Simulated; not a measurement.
# Ni3Lu, PBE: a self-consistent calculation at fixed positions

Program: an electronic-structure code (development build), plane waves with its own PAW datasets. The cell is a known structure type with other elements put in, then strained and with its atoms displaced. It was generated, and needn't be a real material.

## Input

Lengths are in Å, energies in eV and positions fractional. Keys for the starting density, mixing and convergence are left out.

```yaml
crystal:
  lattice:
    - [3.791455, 0.040383, -0.039874]
    - [0.040383, 3.917535, 0.017604]
    - [-0.039874, 0.017604, 3.835946]
  atoms:
    - { symbol: Ni, position: [0.98813, 0.502724, 0.498785] }
    - { symbol: Ni, position: [0.504364, 0.007796, 0.504398] }
    - { symbol: Ni, position: [0.509533, 0.489505, 0.011459] }
    - { symbol: Lu, position: [0.002069, 0.99478, 0.998585] }
kpoints:
  mp_grid: { grid: [5, 5, 5], shift: [0.5, 0.0, 0.0] }
magnetization:
  spin_polarized: false
scf:
  occupations: { method: fermi_dirac }
  lower_state_search: "off"
hamiltonian:
  pseudopotentials: { kind: paw }
  xc: pbe
basis:
  ecutwfc: 420
```

## Result

- Free energy: -32252.8028 eV per cell, -8063.2007 eV per atom (its zero depends on the PAW datasets)
- Energy extrapolated to zero smearing: -32252.7337 eV per cell
- Valence electrons: 79
- k-points at the start of the run: 63
- Spin: not polarised

Electrons near each atom are the smooth valence density's integral over a sphere (radii in Å: Ni 1.38, Lu 1.40). The spheres may overlap, only waves up to 11 Å⁻¹ are summed, and the values aren't ionic charges.

| Atom | Electrons |
|---|---|
| Ni 1 | 17.67 |
| Ni 2 | 17.68 |
| Ni 3 | 17.68 |
| Lu 4 | 23.27 |

Long-wave Fourier components of the smooth valence density, as its integral over the cell times exp(-iG·r), in electrons:

| h k l | d, Å | Re | Im |
|---|---|---|---|
| 0 1 0 | 3.917 | 4.51 | -0.84 |
| 0 0 1 | 3.835 | 4.40 | -0.61 |
| 1 0 0 | 3.790 | 4.38 | 2.18 |
| 0 1 1 | 2.753 | 3.32 | 1.63 |
| 1 1 0 | 2.753 | 3.35 | 0.65 |
| 0 1 -1 | 2.728 | 3.38 | -1.45 |
| 1 0 -1 | 2.725 | 3.29 | -1.37 |
| 1 -1 0 | 2.695 | 3.16 | -3.81 |
| 1 0 1 | 2.668 | 3.32 | -0.14 |
| 1 1 -1 | 2.246 | 48.2 | 1.05 |
| 1 -1 -1 | 2.228 | 47.9 | 0.13 |
| 1 1 1 | 2.227 | 47.8 | -0.79 |
| 1 -1 1 | 2.183 | 46.9 | -1.67 |
| 0 2 0 | 1.958 | 42.9 | 0.79 |

This state isn't known to be the ground state.
